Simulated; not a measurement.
# Sm2As2Sb4, PBEsol: a self-consistent calculation at fixed positions

Program: an electronic-structure code (development build), plane waves with its own PAW datasets. The cell is a known structure type with other elements put in, then strained and with its atoms displaced. It was generated, and needn't be a real material.

## Input

Lengths are in Å, energies in eV and positions fractional. Keys for the starting density, mixing and convergence are left out.

```yaml
crystal:
  lattice:
    - [4.289622, -0.005058, 0.001869]
    - [2.157778, -10.947979, -0.012327]
    - [-0.001879, -0.0052, -4.307601]
  atoms:
    - { symbol: Sm, position: [0.068761, 0.732954, 0.829464] }
    - { symbol: Sm, position: [0.825626, 0.286296, 0.178016] }
    - { symbol: As, position: [0.181173, 0.013149, 0.956477] }
    - { symbol: As, position: [0.909752, 0.006467, 0.503599] }
    - { symbol: Sb, position: [0.413696, 0.188432, 0.799767] }
    - { symbol: Sb, position: [0.599477, 0.809481, 0.259141] }
    - { symbol: Sb, position: [0.713792, 0.483427, 0.743615] }
    - { symbol: Sb, position: [0.260285, 0.523448, 0.173977] }
kpoints:
  mp_grid: { grid: [4, 2, 4], shift: [0.0, 0.5, 0.0] }
magnetization:
  spin_polarized: true
  magnetic_field: -217.18
scf:
  occupations: { method: fermi_dirac }
hamiltonian:
  pseudopotentials: { kind: paw }
  xc: pbesol
basis:
  ecutwfc: 420
```

## Result

- Free energy: -51549.3254 eV per cell, -6443.6657 eV per atom (its zero depends on the PAW datasets)
- Energy extrapolated to zero smearing: -51549.0433 eV per cell
- Valence electrons: 122
- k-points at the start of the run: 16
- Spin: collinear
- Total spin moment of the cell: about -11.7 μB

Electrons near each atom are the smooth valence density's integral over a sphere (radii in Å: Sm 1.40, As 1.40, Sb 1.40). The spheres may overlap, only waves up to 11 Å⁻¹ are summed, and the values aren't ionic charges. The spin moments are the program's own, from other spheres that don't overlap.

| Atom | Electrons | Spin moment, μB |
|---|---|---|
| Sm 1 | 13.93 | -5.49 |
| Sm 2 | 13.92 | -5.51 |
| As 3 | 14.28 | -0.02 |
| As 4 | 14.06 | -0.03 |
| Sb 5 | 13.29 | 0.00 |
| Sb 6 | 13.18 | 0.00 |
| Sb 7 | 13.24 | 0.01 |
| Sb 8 | 13.26 | 0.01 |

Long-wave Fourier components of the smooth valence density, as its integral over the cell times exp(-iG·r), in electrons:

| h k l | d, Å | Re | Im |
|---|---|---|---|
| 0 1 0 | 10.945 | 6.07 | -0.78 |
| 0 2 0 | 5.473 | 7.65 | -1.53 |
| 0 0 1 | 4.308 | 17.7 | 3.99 |
| 1 1 0 | 4.211 | 14.3 | -0.82 |
| 1 0 0 | 4.208 | 8.70 | 1.44 |
| 0 1 1 | 4.012 | -2.32 | 0.49 |
| 0 1 -1 | 4.005 | -8.90 | -6.14 |
| 1 2 0 | 3.702 | -8.91 | -10.1 |
| 1 -1 0 | 3.694 | 4.00 | -9.92 |
| 0 3 0 | 3.648 | -5.81 | -5.10 |
| 0 2 1 | 3.389 | 7.94 | 0.55 |
| 0 2 -1 | 3.381 | -21.4 | -8.21 |
| 1 3 0 | 3.068 | 33.5 | -6.61 |
| 1 -2 0 | 3.060 | 26.2 | -6.50 |

This state isn't known to be the ground state. An open f shell has many self-consistent states, and a run often ends in a higher one.
